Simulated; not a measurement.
# Sc2Si2Yb2, a composed functional: a self-consistent calculation at fixed positions

Program: an electronic-structure code (development build), plane waves with its own PAW datasets. The cell is a known structure type with other elements put in, at an estimated volume. It was generated, and needn't be a real material.

## Input

Lengths are in Å, energies in eV and positions fractional. Keys for the starting density, mixing and convergence are left out.

```yaml
crystal:
  lattice:
    - [0.0, 4.12108446, 0.0]
    - [4.12108446, 0.0, 0.0]
    - [2.06054223, 2.06054223, -7.53514389]
  atoms:
    - { symbol: Sc, position: [0.5, 0.0, 0.0] }
    - { symbol: Sc, position: [0.0, 0.5, 0.0] }
    - { symbol: Si, position: [0.12, 0.12, 0.76] }
    - { symbol: Si, position: [0.88, 0.88, 0.24] }
    - { symbol: Yb, position: [0.3249, 0.3249, 0.3502] }
    - { symbol: Yb, position: [0.6751, 0.6751, 0.6498] }
kpoints:
  mp_grid: { grid: [5, 5, 3], shift: [0.0, 0.0, 0.0] }
magnetization:
  spin_polarized: false
scf:
  occupations: { method: fermi_dirac }
  lower_state_search: "off"
hamiltonian:
  pseudopotentials: { kind: paw }
  xc:
    exchange: { pbe: { weight: 1.0, kappa: 0.79, mu: 0.1645 } }
    correlation: { pbe: { weight: 1.0, beta: 0.0751 } }
basis:
  ecutwfc: 420
```

## Result

- Free energy: -32923.7916 eV per cell, -5487.2986 eV per atom (its zero depends on the PAW datasets)
- Energy extrapolated to zero smearing: -32923.6497 eV per cell
- Valence electrons: 78
- k-points at the start of the run: 24
- Spin: not polarised

Electrons near each atom are the smooth valence density's integral over a sphere (radii in Å: Sc 1.40, Si 1.40, Yb 1.40). The spheres may overlap, only waves up to 11 Å⁻¹ are summed, and the values aren't ionic charges.

| Atom | Electrons |
|---|---|
| Sc 1 | 9.77 |
| Sc 2 | 9.77 |
| Si 3 | 3.43 |
| Si 4 | 3.43 |
| Yb 5 | 22.03 |
| Yb 6 | 22.03 |

Long-wave Fourier components of the smooth valence density, as its integral over the cell times exp(-iG·r), in electrons:

| h k l | d, Å | Re | Im |
|---|---|---|---|
| 0 0 1 | 7.535 | -5.96 | 0.00 |
| 0 1 0 | 3.975 | -14.2 | 0.00 |
| 1 0 0 | 3.975 | -14.2 | 0.00 |
| 0 1 1 | 3.975 | -14.2 | 0.00 |
| 1 0 1 | 3.975 | -14.2 | 0.00 |
| 0 0 2 | 3.768 | -0.10 | 0.00 |
| 0 1 2 | 3.186 | 31.8 | 0.00 |
| 0 1 -1 | 3.186 | 31.8 | 0.00 |
| 1 0 2 | 3.186 | 31.8 | 0.00 |
| 1 0 -1 | 3.186 | 31.8 | 0.00 |
| 1 1 1 | 2.914 | 22.1 | 0.00 |
| 1 -1 0 | 2.914 | 22.1 | 0.00 |
| 1 1 0 | 2.718 | -29.6 | 0.00 |
| 1 1 2 | 2.718 | -29.6 | 0.00 |

This state isn't known to be the ground state.
